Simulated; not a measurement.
# Te7Ni3, r2SCAN: a self-consistent calculation at fixed positions

Program: an electronic-structure code (development build), plane waves with its own PAW datasets. The cell is a known structure type with other elements put in, then strained and with its atoms displaced. It was generated, and needn't be a real material.

## Input

Lengths are in Å, energies in eV and positions fractional. Keys for the starting density, mixing and convergence are left out.

```yaml
crystal:
  lattice:
    - [6.79951, 0.002289, -0.010554]
    - [-3.397772, 5.925774, 0.005343]
    - [-3.408577, 1.974564, 6.124915]
  atoms:
    - { symbol: Te, position: [0.159137, 0.852096, 0.463721] }
    - { symbol: Ni, position: [0.694446, 0.352189, 0.975076] }
    - { symbol: Ni, position: [0.350561, 0.662365, 0.041029] }
    - { symbol: Te, position: [0.427536, 0.266198, 0.227805] }
    - { symbol: Te, position: [0.799082, 0.956537, 0.29443] }
    - { symbol: Te, position: [0.068661, 0.543787, 0.256976] }
    - { symbol: Ni, position: [0.816043, 0.122603, 0.530902] }
    - { symbol: Te, position: [0.577402, 0.769904, 0.762704] }
    - { symbol: Te, position: [0.22994, 0.033712, 0.753133] }
    - { symbol: Te, position: [0.947595, 0.407562, 0.772019] }
kpoints:
  mp_grid: { grid: [3, 3, 3], shift: [0.0, 0.5, 0.5] }
magnetization:
  spin_polarized: false
scf:
  occupations: { method: fermi_dirac }
  lower_state_search: "off"
hamiltonian:
  pseudopotentials: { kind: paw }
  xc: r2scan
basis:
  ecutwfc: 500
```

## Result

- Free energy: -66496.6355 eV per cell, -6649.6635 eV per atom (its zero depends on the PAW datasets)
- Energy extrapolated to zero smearing: -66496.5035 eV per cell
- Valence electrons: 166
- k-points at the start of the run: 14
- Spin: not polarised

Electrons near each atom are the smooth valence density's integral over a sphere (radii in Å: Te 1.40, Ni 1.38). The spheres may overlap, only waves up to 11 Å⁻¹ are summed, and the values aren't ionic charges.

| Atom | Electrons |
|---|---|
| Te 1 | 14.40 |
| Ni 2 | 17.40 |
| Ni 3 | 17.49 |
| Te 4 | 14.12 |
| Te 5 | 14.31 |
| Te 6 | 14.14 |
| Ni 7 | 17.67 |
| Te 8 | 14.14 |
| Te 9 | 14.14 |
| Te 10 | 14.09 |

Long-wave Fourier components of the smooth valence density, as its integral over the cell times exp(-iG·r), in electrons:

| h k l | d, Å | Re | Im |
|---|---|---|---|
| 0 0 1 | 6.120 | 3.73 | -0.95 |
| 0 1 0 | 5.640 | 3.45 | -2.91 |
| 1 -1 -1 | 5.618 | -5.25 | -1.02 |
| 1 0 0 | 5.612 | 5.14 | 4.66 |
| 0 1 1 | 4.979 | -39.4 | 5.15 |
| 1 0 -1 | 4.969 | -22.5 | -4.42 |
| 1 -1 0 | 4.955 | -27.4 | 9.55 |
| 0 1 -1 | 3.629 | -37.7 | -5.88 |
| 1 -1 -2 | 3.627 | -28.5 | 1.95 |
| 1 0 1 | 3.618 | -33.7 | -5.00 |
| 1 1 0 | 3.417 | 27.4 | -0.75 |
| 1 -2 -1 | 3.415 | 20.4 | -1.87 |
| 2 -1 -1 | 3.400 | 19.8 | -2.35 |
| 0 1 2 | 3.121 | -2.45 | 2.31 |

This state isn't known to be the ground state.
